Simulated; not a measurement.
# K4HgP2, r2SCAN with spin-orbit coupling: a self-consistent calculation at fixed positions

Program: an electronic-structure code (development build), plane waves with its own PAW datasets. The cell is strained, with displaced atoms. It was generated, and needn't be a real material.

## Input

Lengths are in Å, energies in eV and positions fractional. Keys for the starting density, mixing and convergence are left out.

```yaml
crystal:
  lattice:
    - [2.937116, 5.001836, 0.027746]
    - [-2.864864, 4.960121, 0.021759]
    - [-0.014592, -3.275328, 8.80715]
  atoms:
    - { symbol: K, position: [0.38224, 0.398777, 0.165547] }
    - { symbol: K, position: [0.613865, 0.609261, 0.83235] }
    - { symbol: Hg, position: [0.997171, 0.000102, 0.000469] }
    - { symbol: P, position: [0.087131, 0.086133, 0.262692] }
    - { symbol: P, position: [0.91061, 0.911102, 0.729812] }
    - { symbol: K, position: [0.213092, 0.206553, 0.630287] }
    - { symbol: K, position: [0.795155, 0.789799, 0.375406] }
kpoints:
  mp_grid: { grid: [4, 4, 2], shift: [0.0, 0.0, 0.5] }
magnetization:
  noncollinear: true
  spin_orbit: true
scf:
  occupations: { method: fermi_dirac }
hamiltonian:
  pseudopotentials: { kind: paw_fr }
  xc: r2scan
basis:
  ecutwfc: 500
```

## Result

- Free energy: -21492.1810 eV per cell, -3070.3116 eV per atom (its zero depends on the PAW datasets)
- Energy extrapolated to zero smearing: -21492.1809 eV per cell
- Valence electrons: 66
- k-points at the start of the run: 16
- Spin: spinor wavefunctions, with every site's spin moment under 0.01 μB

Electrons near each atom are the smooth valence density's integral over a sphere (radii in Å: K 1.40, Hg 1.40, P 1.39). The spheres may overlap, only waves up to 11 Å⁻¹ are summed, and the values aren't ionic charges.

| Atom | Electrons |
|---|---|
| K 1 | 7.83 |
| K 2 | 7.83 |
| Hg 3 | 18.81 |
| P 4 | 4.47 |
| P 5 | 4.41 |
| K 6 | 7.83 |
| K 7 | 7.83 |

Long-wave Fourier components of the smooth valence density, as its integral over the cell times exp(-iG·r), in electrons:

| h k l | d, Å | Re | Im |
|---|---|---|---|
| 0 0 1 | 8.823 | 14.6 | 0.19 |
| 1 0 0 | 4.962 | 16.2 | 0.14 |
| 0 1 0 | 4.899 | 15.6 | 0.37 |
| 1 1 -1 | 4.886 | 15.7 | 0.49 |
| 1 0 -1 | 4.703 | 10.3 | 0.39 |
| 1 1 0 | 4.677 | 10.2 | 0.47 |
| 0 1 -1 | 4.657 | 9.35 | -0.41 |
| 0 0 2 | 4.412 | 2.02 | -0.50 |
| 1 0 1 | 4.025 | 6.01 | -0.39 |
| 0 1 1 | 3.986 | 6.29 | 0.00 |
| 1 1 -2 | 3.960 | 6.11 | 0.90 |
| 1 1 1 | 3.646 | 31.8 | -0.42 |
| 1 0 -2 | 3.640 | 31.8 | 0.63 |
| 0 1 -2 | 3.622 | 31.4 | 0.37 |

This state isn't known to be the ground state.
